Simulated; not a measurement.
# B2N4La6, RPBE: a self-consistent calculation at fixed positions

Program: an electronic-structure code (development build), plane waves with its own PAW datasets. The cell is disordered. It was generated, and needn't be a real material.

## Input

Lengths are in Å, energies in eV and positions fractional. Keys for the starting density, mixing and convergence are left out.

```yaml
crystal:
  lattice:
    - [6.098011, 0.26336, -0.024062]
    - [0.413345, 6.633539, -0.332533]
    - [-1.039818, -0.447668, 6.562645]
  atoms:
    - { symbol: B, position: [0.732752, 0.067167, 0.570265] }
    - { symbol: B, position: [0.569048, 0.875978, 0.080268] }
    - { symbol: "N", position: [0.839818, 0.802732, 0.971313] }
    - { symbol: "N", position: [0.889443, 0.251566, 0.47052] }
    - { symbol: "N", position: [0.818402, 0.750911, 0.223851] }
    - { symbol: "N", position: [0.959716, 0.081851, 0.79726] }
    - { symbol: La, position: [0.230494, 0.69214, 0.161126] }
    - { symbol: La, position: [0.990655, 0.637226, 0.569545] }
    - { symbol: La, position: [0.208868, 0.191464, 0.152491] }
    - { symbol: La, position: [0.294857, 0.211789, 0.667533] }
    - { symbol: La, position: [0.503861, 0.736662, 0.686979] }
    - { symbol: La, position: [0.688861, 0.407524, 0.035906] }
kpoints:
  mp_grid: { grid: [3, 3, 3], shift: [0.0, 0.5, 0.5] }
magnetization:
  spin_polarized: false
scf:
  occupations: { method: gaussian, width: 0.0986 }
  lower_state_search: "off"
hamiltonian:
  pseudopotentials: { kind: paw }
  xc: rpbe
basis:
  ecutwfc: 420
```

## Result

- Free energy: -39409.3525 eV per cell, -3284.1127 eV per atom (its zero depends on the PAW datasets)
- Energy extrapolated to zero smearing: -39409.3241 eV per cell
- Valence electrons: 92
- k-points at the start of the run: 14
- Spin: not polarised

Electrons near each atom are the smooth valence density's integral over a sphere (radii in Å: B 1.15, N 1.02, La 1.40). The spheres may overlap, only waves up to 11 Å⁻¹ are summed, and the values aren't ionic charges.

| Atom | Electrons |
|---|---|
| B 1 | 2.38 |
| B 2 | 2.57 |
| N 3 | 4.59 |
| N 4 | 4.53 |
| N 5 | 4.67 |
| N 6 | 4.54 |
| La 7 | 8.38 |
| La 8 | 8.33 |
| La 9 | 8.32 |
| La 10 | 8.36 |
| La 11 | 8.42 |
| La 12 | 8.29 |

Long-wave Fourier components of the smooth valence density, as its integral over the cell times exp(-iG·r), in electrons:

| h k l | d, Å | Re | Im |
|---|---|---|---|
| 0 1 0 | 6.577 | -1.77 | 4.86 |
| 0 0 1 | 6.530 | 4.56 | 2.52 |
| 1 0 0 | 6.000 | 7.53 | -0.30 |
| 0 1 -1 | 4.915 | -2.39 | -2.08 |
| 1 0 -1 | 4.795 | -2.60 | 6.20 |
| 1 1 0 | 4.637 | -6.16 | -4.40 |
| 0 1 1 | 4.397 | 2.60 | 6.73 |
| 1 -1 0 | 4.253 | 7.54 | 0.00 |
| 1 1 -1 | 4.186 | 2.44 | -0.96 |
| 1 0 1 | 4.118 | -6.07 | -1.38 |
| 1 -1 -1 | 3.623 | 12.3 | -8.67 |
| 1 -1 1 | 3.507 | 2.78 | -0.80 |
| 1 1 1 | 3.474 | 6.19 | -0.99 |
| 0 2 0 | 3.288 | -21.2 | -9.69 |

This state isn't known to be the ground state.
